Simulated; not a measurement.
# Ba2O6LaOs, a composed functional +U: a self-consistent calculation at fixed positions

Program: an electronic-structure code (development build), plane waves with its own PAW datasets. The cell is a known structure type with other elements put in, at an estimated volume. It was generated, and needn't be a real material.

## Input

Lengths are in Å, energies in eV and positions fractional. Keys for the starting density, mixing and convergence are left out.

```yaml
crystal:
  lattice:
    - [0.0, 4.200288, 4.200288]
    - [4.200288, 0.0, 4.200288]
    - [4.200288, 4.200288, 0.0]
  atoms:
    - { symbol: Ba, position: [0.25, 0.25, 0.25] }
    - { symbol: Ba, position: [0.75, 0.75, 0.75] }
    - { symbol: O, position: [0.7744, 0.2256, 0.2256] }
    - { symbol: O, position: [0.2256, 0.7744, 0.2256] }
    - { symbol: O, position: [0.2256, 0.7744, 0.7744] }
    - { symbol: O, position: [0.7744, 0.2256, 0.7744] }
    - { symbol: O, position: [0.2256, 0.2256, 0.7744] }
    - { symbol: O, position: [0.7744, 0.7744, 0.2256] }
    - { symbol: La, position: [0.5, 0.5, 0.5] }
    - { symbol: Os, position: [0.0, 0.0, 0.0] }
kpoints:
  mp_grid: { grid: [4, 4, 4], shift: [0.0, 0.0, 0.0] }
magnetization:
  spin_polarized: false
scf:
  occupations: { method: gaussian, width: 0.0161 }
  lower_state_search: "off"
hamiltonian:
  pseudopotentials: { kind: paw }
  xc:
    exchange: { pbe: { weight: 1.0, kappa: 1.273, mu: 0.1538 } }
    correlation: pbesol
  hubbard:
    projectors: all-electron-ortho-atomic
    sites:
      - { species: La, l: f, u_eff: 6.65 }
      - { species: O, l: p, u_eff: 5.03 }
basis:
  ecutwfc: 420
```

## Result

- Free energy: -32677.9790 eV per cell, -3267.7979 eV per atom (its zero depends on the PAW datasets)
- Energy extrapolated to zero smearing: -32677.9770 eV per cell
- Valence electrons: 83
- k-points at the start of the run: 8
- Spin: not polarised

Electrons near each atom are the smooth valence density's integral over a sphere (radii in Å: Ba 1.40, O 0.95, La 1.40, Os 1.40). The spheres may overlap, only waves up to 11 Å⁻¹ are summed, and the values aren't ionic charges.

| Atom | Electrons |
|---|---|
| Ba 1 | 7.35 |
| Ba 2 | 7.35 |
| O 3 | 5.82 |
| O 4 | 5.82 |
| O 5 | 5.82 |
| O 6 | 5.82 |
| O 7 | 5.82 |
| O 8 | 5.82 |
| La 9 | 8.44 |
| Os 10 | 16.08 |

Eigenvalues of the Hubbard occupation matrices (for one spin):

- O 3 2p: 0.81 0.88 0.88
- O 4 2p: 0.81 0.88 0.88
- O 5 2p: 0.81 0.88 0.88
- O 6 2p: 0.81 0.88 0.88
- O 7 2p: 0.81 0.88 0.88
- O 8 2p: 0.81 0.88 0.88
- La 9 4f: 0.00 0.01 0.01 0.01 0.02 0.02 0.02

Long-wave Fourier components of the smooth valence density, as the integral over the cell of the density times exp(-iG·r), in electrons:

| h k l | d, Å | Re | Im |
|---|---|---|---|
| 0 0 1 | 4.850 | 10.2 | 0.00 |
| 0 1 0 | 4.850 | 10.2 | 0.00 |
| 1 0 0 | 4.850 | 10.2 | 0.00 |
| 1 1 1 | 4.850 | 10.2 | 0.00 |
| 0 1 1 | 4.200 | 17.9 | 0.00 |
| 1 0 1 | 4.200 | 17.9 | 0.00 |
| 1 1 0 | 4.200 | 17.9 | 0.00 |
| 0 1 -1 | 2.970 | 11.1 | 0.00 |
| 1 0 -1 | 2.970 | 11.1 | 0.00 |
| 1 1 2 | 2.970 | 11.1 | 0.00 |
| 1 2 1 | 2.970 | 11.1 | 0.00 |
| 1 -1 0 | 2.970 | 11.1 | 0.00 |
| 2 1 1 | 2.970 | 11.1 | 0.00 |
| 0 1 2 | 2.533 | 3.25 | 0.00 |

This state isn't known to be the ground state.
